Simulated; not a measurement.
# Ga2Sc4, PBE: a self-consistent calculation at fixed positions

Program: an electronic-structure code (development build), plane waves with its own PAW datasets. The cell is a known structure type with other elements put in, then strained and with its atoms displaced. It was generated, and needn't be a real material.

## Input

Lengths are in Å, energies in eV and positions fractional. Keys for the starting density, mixing and convergence are left out.

```yaml
crystal:
  lattice:
    - [0.135099, 0.131549, 5.379112]
    - [3.247713, -3.368436, 2.691799]
    - [2.883297, 3.139119, -2.521076]
  atoms:
    - { symbol: Ga, position: [0.259798, 0.010224, 0.011551] }
    - { symbol: Ga, position: [0.7433, 0.987444, 0.012602] }
    - { symbol: Sc, position: [0.618026, 0.506385, 0.818204] }
    - { symbol: Sc, position: [0.1658, 0.170668, 0.496337] }
    - { symbol: Sc, position: [0.315376, 0.51919, 0.185067] }
    - { symbol: Sc, position: [0.836134, 0.828324, 0.482559] }
kpoints:
  mp_grid: { grid: [4, 4, 4], shift: [0.5, 0.0, 0.0] }
magnetization:
  spin_polarized: false
scf:
  occupations: { method: fermi_dirac }
  lower_state_search: "off"
hamiltonian:
  pseudopotentials: { kind: paw }
  xc: pbe
basis:
  ecutwfc: 420
```

## Result

- Free energy: -16110.1535 eV per cell, -2685.0256 eV per atom (its zero depends on the PAW datasets)
- Energy extrapolated to zero smearing: -16110.0181 eV per cell
- Valence electrons: 70
- k-points at the start of the run: 32
- Spin: not polarised

Electrons near each atom are the smooth valence density's integral over a sphere (radii in Å: Ga 1.40, Sc 1.40). The spheres may overlap, only waves up to 11 Å⁻¹ are summed, and the values aren't ionic charges.

| Atom | Electrons |
|---|---|
| Ga 1 | 12.53 |
| Ga 2 | 12.53 |
| Sc 3 | 9.67 |
| Sc 4 | 9.72 |
| Sc 5 | 9.70 |
| Sc 6 | 9.74 |

Long-wave Fourier components of the smooth valence density, as its integral over the cell times exp(-iG·r), in electrons:

| h k l | d, Å | Re | Im |
|---|---|---|---|
| 0 1 0 | 4.666 | 13.2 | 1.57 |
| 0 0 1 | 4.334 | 11.8 | -2.82 |
| 1 0 0 | 4.280 | -2.05 | -2.02 |
| 1 1 0 | 4.149 | -1.14 | 1.31 |
| 1 1 -1 | 4.066 | -2.55 | -1.77 |
| 1 0 -1 | 3.926 | -1.93 | 2.29 |
| 0 1 -1 | 3.310 | 5.94 | 2.48 |
| 0 1 1 | 3.056 | 7.90 | -1.24 |
| 2 1 -1 | 2.684 | 5.05 | 1.93 |
| 1 -1 0 | 2.645 | 17.5 | 1.64 |
| 1 2 -1 | 2.599 | 12.6 | -0.73 |
| 1 0 1 | 2.575 | -16.4 | -2.37 |
| 1 2 0 | 2.553 | -21.0 | -0.34 |
| 1 -1 -1 | 2.491 | -15.8 | -0.84 |

This state isn't known to be the ground state.
